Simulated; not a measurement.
# Cd2Hg2O4Sc3F6, PBE: a self-consistent calculation at fixed positions

Program: an electronic-structure code (development build), plane waves with its own PAW datasets. The cell is a stack of two films. It was generated, and needn't be a real material.

## Input

Lengths are in Å, energies in eV and positions fractional. Keys for the starting density, mixing and convergence are left out.

```yaml
crystal:
  lattice:
    - [3.654049, 0.004976, -0.010913]
    - [0.048552, -5.705875, 0.039414]
    - [-0.03638, -0.084851, 12.164445]
  atoms:
    - { symbol: Cd, position: [0.811957, 0.459844, 0.042103] }
    - { symbol: Cd, position: [0.316289, 0.447061, 0.272669] }
    - { symbol: Hg, position: [0.56243, 0.954652, 0.160878] }
    - { symbol: Hg, position: [0.029305, 0.953728, 0.406365] }
    - { symbol: O, position: [0.307658, 0.664834, 0.128941] }
    - { symbol: O, position: [0.838599, 0.685138, 0.370296] }
    - { symbol: O, position: [0.801899, 0.265023, 0.202097] }
    - { symbol: O, position: [0.314265, 0.251411, 0.449238] }
    - { symbol: Sc, position: [0.328201, 0.641101, 0.596471] }
    - { symbol: Sc, position: [0.816595, 0.123393, 0.745401] }
    - { symbol: Sc, position: [0.312642, 0.639828, 0.91609] }
    - { symbol: F, position: [0.868401, 0.882719, 0.590485] }
    - { symbol: F, position: [0.314227, 0.371995, 0.740409] }
    - { symbol: F, position: [0.826174, 0.886037, 0.914059] }
    - { symbol: F, position: [0.851092, 0.374097, 0.593921] }
    - { symbol: F, position: [0.353929, 0.881814, 0.74913] }
    - { symbol: F, position: [0.820992, 0.387995, 0.903335] }
kpoints:
  mp_grid: { grid: [5, 3, 2], shift: [0.5, 0.0, 0.0] }
magnetization:
  spin_polarized: false
scf:
  occupations: { method: fermi_dirac }
  lower_state_search: "off"
hamiltonian:
  pseudopotentials: { kind: paw }
  xc: pbe
basis:
  ecutwfc: 420
```

## Result

- Free energy: -57662.7139 eV per cell, -3391.9243 eV per atom (its zero depends on the PAW datasets)
- Energy extrapolated to zero smearing: -57662.5092 eV per cell
- Valence electrons: 179
- k-points at the start of the run: 16
- Spin: not polarised

Electrons near each atom are the smooth valence density's integral over a sphere (radii in Å: Cd 1.40, Hg 1.40, O 0.95, Sc 1.40, F 0.96). The spheres may overlap, only waves up to 11 Å⁻¹ are summed, and the values aren't ionic charges.

| Atom | Electrons |
|---|---|
| Cd 1 | 19.57 |
| Cd 2 | 18.70 |
| Hg 3 | 18.79 |
| Hg 4 | 19.23 |
| O 5 | 5.66 |
| O 6 | 5.73 |
| O 7 | 5.61 |
| O 8 | 5.48 |
| Sc 9 | 9.26 |
| Sc 10 | 9.37 |
| Sc 11 | 9.59 |
| F 12 | 6.72 |
| F 13 | 6.71 |
| F 14 | 6.69 |
| F 15 | 6.66 |
| F 16 | 6.73 |
| F 17 | 6.90 |

Long-wave Fourier components of the smooth valence density, as its integral over the cell times exp(-iG·r), in electrons:

| h k l | d, Å | Re | Im |
|---|---|---|---|
| 0 0 1 | 12.163 | 5.92 | -17.1 |
| 0 0 2 | 6.082 | -6.93 | -5.34 |
| 0 1 0 | 5.705 | -10.9 | 5.33 |
| 0 1 1 | 5.193 | -19.7 | 2.24 |
| 0 1 -1 | 5.138 | -19.1 | -2.43 |
| 0 1 2 | 4.190 | -9.85 | 17.0 |
| 0 1 -2 | 4.133 | -6.79 | 7.51 |
| 0 0 3 | 4.054 | 2.46 | -1.80 |
| 1 0 0 | 3.654 | 4.71 | 5.97 |
| 1 0 -1 | 3.505 | -9.86 | 13.5 |
| 1 0 1 | 3.494 | -18.2 | 27.3 |
| 0 1 3 | 3.327 | -30.5 | -27.2 |
| 0 1 -3 | 3.284 | -20.7 | 27.0 |
| 1 0 -2 | 3.140 | 10.9 | 0.17 |

This state isn't known to be the ground state.
